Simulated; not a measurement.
# Si2Ti6C4, PBE: a self-consistent calculation at fixed positions

Program: an electronic-structure code (development build), plane waves with its own PAW datasets. The cell is strained, with displaced atoms. It was generated, and needn't be a real material.

## Input

Lengths are in Å, energies in eV and positions fractional. Keys for the starting density, mixing and convergence are left out.

```yaml
crystal:
  lattice:
    - [1.591415, 2.688611, 0.056836]
    - [-1.518786, 2.646679, -0.014399]
    - [0.409743, 0.140928, 17.933163]
  atoms:
    - { symbol: Si, position: [0.975284, 0.039528, 0.254772] }
    - { symbol: Si, position: [0.97487, 0.055501, 0.742819] }
    - { symbol: Ti, position: [0.352704, 0.329282, 0.36644] }
    - { symbol: Ti, position: [0.670849, 0.643921, 0.869814] }
    - { symbol: Ti, position: [0.358136, 0.288767, 0.134362] }
    - { symbol: Ti, position: [0.662092, 0.707878, 0.63137] }
    - { symbol: Ti, position: [0.98608, 0.002202, 0.997072] }
    - { symbol: Ti, position: [0.998969, 0.976235, 0.502111] }
    - { symbol: C, position: [0.666836, 0.686511, 0.075179] }
    - { symbol: C, position: [0.324809, 0.30265, 0.576111] }
    - { symbol: C, position: [0.690121, 0.679451, 0.433325] }
    - { symbol: C, position: [0.333656, 0.356666, 0.926632] }
kpoints:
  mp_grid: { grid: [7, 7, 1], shift: [0.5, 0.0, 0.5] }
magnetization:
  spin_polarized: false
scf:
  occupations: { method: fermi_dirac }
  lower_state_search: "off"
hamiltonian:
  pseudopotentials: { kind: paw }
  xc: pbe
basis:
  ecutwfc: 420
```

## Result

- Free energy: -17282.1645 eV per cell, -1440.1804 eV per atom (its zero depends on the PAW datasets)
- Energy extrapolated to zero smearing: -17282.0956 eV per cell
- Valence electrons: 96
- k-points at the start of the run: 25
- Spin: not polarised

Electrons near each atom are the smooth valence density's integral over a sphere (radii in Å: Si 1.40, Ti 1.40, C 1.06). The spheres may overlap, only waves up to 11 Å⁻¹ are summed, and the values aren't ionic charges.

| Atom | Electrons |
|---|---|
| Si 1 | 3.27 |
| Si 2 | 3.22 |
| Ti 3 | 11.27 |
| Ti 4 | 11.43 |
| Ti 5 | 11.41 |
| Ti 6 | 11.61 |
| Ti 7 | 11.39 |
| Ti 8 | 11.47 |
| C 9 | 3.97 |
| C 10 | 4.04 |
| C 11 | 3.93 |
| C 12 | 4.05 |

Long-wave Fourier components of the smooth valence density, as the integral over the cell of the density times exp(-iG·r), in electrons:

| h k l | d, Å | Re | Im |
|---|---|---|---|
| 0 0 1 | 17.918 | -0.33 | 0.22 |
| 0 0 2 | 8.959 | 20.6 | -0.30 |
| 0 0 3 | 5.973 | 0.35 | 2.12 |
| 0 0 4 | 4.479 | -16.9 | 1.01 |
| 0 0 5 | 3.583 | -1.15 | 1.75 |
| 0 0 6 | 2.986 | 11.5 | 0.96 |
| 1 0 0 | 2.716 | -4.00 | 2.02 |
| 1 0 1 | 2.704 | -13.3 | 1.98 |
| 1 0 -1 | 2.667 | 12.4 | -0.65 |
| 1 1 0 | 2.667 | -4.29 | 1.98 |
| 0 1 0 | 2.654 | 0.27 | 0.00 |
| 1 1 1 | 2.643 | 14.6 | -1.47 |
| 0 1 -1 | 2.638 | 13.0 | -1.22 |
| 1 0 2 | 2.634 | 10.6 | 1.69 |

This state isn't known to be the ground state.
